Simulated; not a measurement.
# Zr2Se6, PBE: a self-consistent calculation at fixed positions

Program: an electronic-structure code (development build), plane waves with its own PAW datasets. The cell is a crystal's, with a point defect. It was generated, and needn't be a real material.

## Input

Lengths are in Å, energies in eV and positions fractional. Keys for the starting density, mixing and convergence are left out.

```yaml
crystal:
  lattice:
    - [5.469152, -0.007244, -0.051473]
    - [-0.005048, 3.872965, -0.015422]
    - [-1.336099, -0.036676, 9.699069]
  atoms:
    - { symbol: Zr, position: [0.87332, 0.67446, 0.177521] }
    - { symbol: Se, position: [0.07892, 0.303212, 0.819713] }
    - { symbol: Se, position: [0.46024, 0.749288, 0.167179] }
    - { symbol: Se, position: [0.531093, 0.236303, 0.821621] }
    - { symbol: Zr, position: [0.644703, 0.280092, 0.358291] }
    - { symbol: Se, position: [0.281535, 0.776721, 0.643195] }
    - { symbol: Se, position: [0.764714, 0.752975, 0.541222] }
    - { symbol: Se, position: [0.230691, 0.229677, 0.469941] }
kpoints:
  mp_grid: { grid: [4, 5, 2], shift: [0.0, 0.0, 0.5] }
magnetization:
  spin_polarized: false
scf:
  occupations: { method: fermi_dirac }
  lower_state_search: "off"
hamiltonian:
  pseudopotentials: { kind: paw }
  xc: pbe
basis:
  ecutwfc: 420
```

## Result

- Free energy: -41182.1147 eV per cell, -5147.7643 eV per atom (its zero depends on the PAW datasets)
- Energy extrapolated to zero smearing: -41182.0140 eV per cell
- Valence electrons: 120
- k-points at the start of the run: 20
- Spin: not polarised

Electrons near each atom are the smooth valence density's integral over a sphere (radii in Å: Zr 1.40, Se 1.40). The spheres may overlap, only waves up to 11 Å⁻¹ are summed, and the values aren't ionic charges.

| Atom | Electrons |
|---|---|
| Zr 1 | 10.14 |
| Se 2 | 14.80 |
| Se 3 | 15.31 |
| Se 4 | 14.81 |
| Zr 5 | 10.17 |
| Se 6 | 14.83 |
| Se 7 | 15.03 |
| Se 8 | 15.03 |

Long-wave Fourier components of the smooth valence density, as its integral over the cell times exp(-iG·r), in electrons:

| h k l | d, Å | Re | Im |
|---|---|---|---|
| 0 0 1 | 9.686 | -20.7 | 8.94 |
| 1 0 0 | 5.411 | -14.0 | -6.79 |
| 1 0 -1 | 5.048 | -18.7 | -3.68 |
| 0 0 2 | 4.843 | -9.84 | -3.73 |
| 1 0 1 | 4.455 | 12.9 | 10.1 |
| 1 0 -2 | 3.902 | 9.98 | -1.88 |
| 0 1 0 | 3.873 | -4.02 | -0.10 |
| 0 1 -1 | 3.606 | -21.8 | -6.82 |
| 0 1 1 | 3.586 | 12.4 | -1.44 |
| 1 0 2 | 3.373 | 4.63 | 4.50 |
| 0 0 3 | 3.229 | -41.5 | 0.01 |
| 1 -1 0 | 3.155 | 5.26 | 0.12 |
| 1 1 0 | 3.144 | -16.1 | -8.28 |
| 1 1 -1 | 3.074 | 13.9 | -0.21 |

This state isn't known to be the ground state.
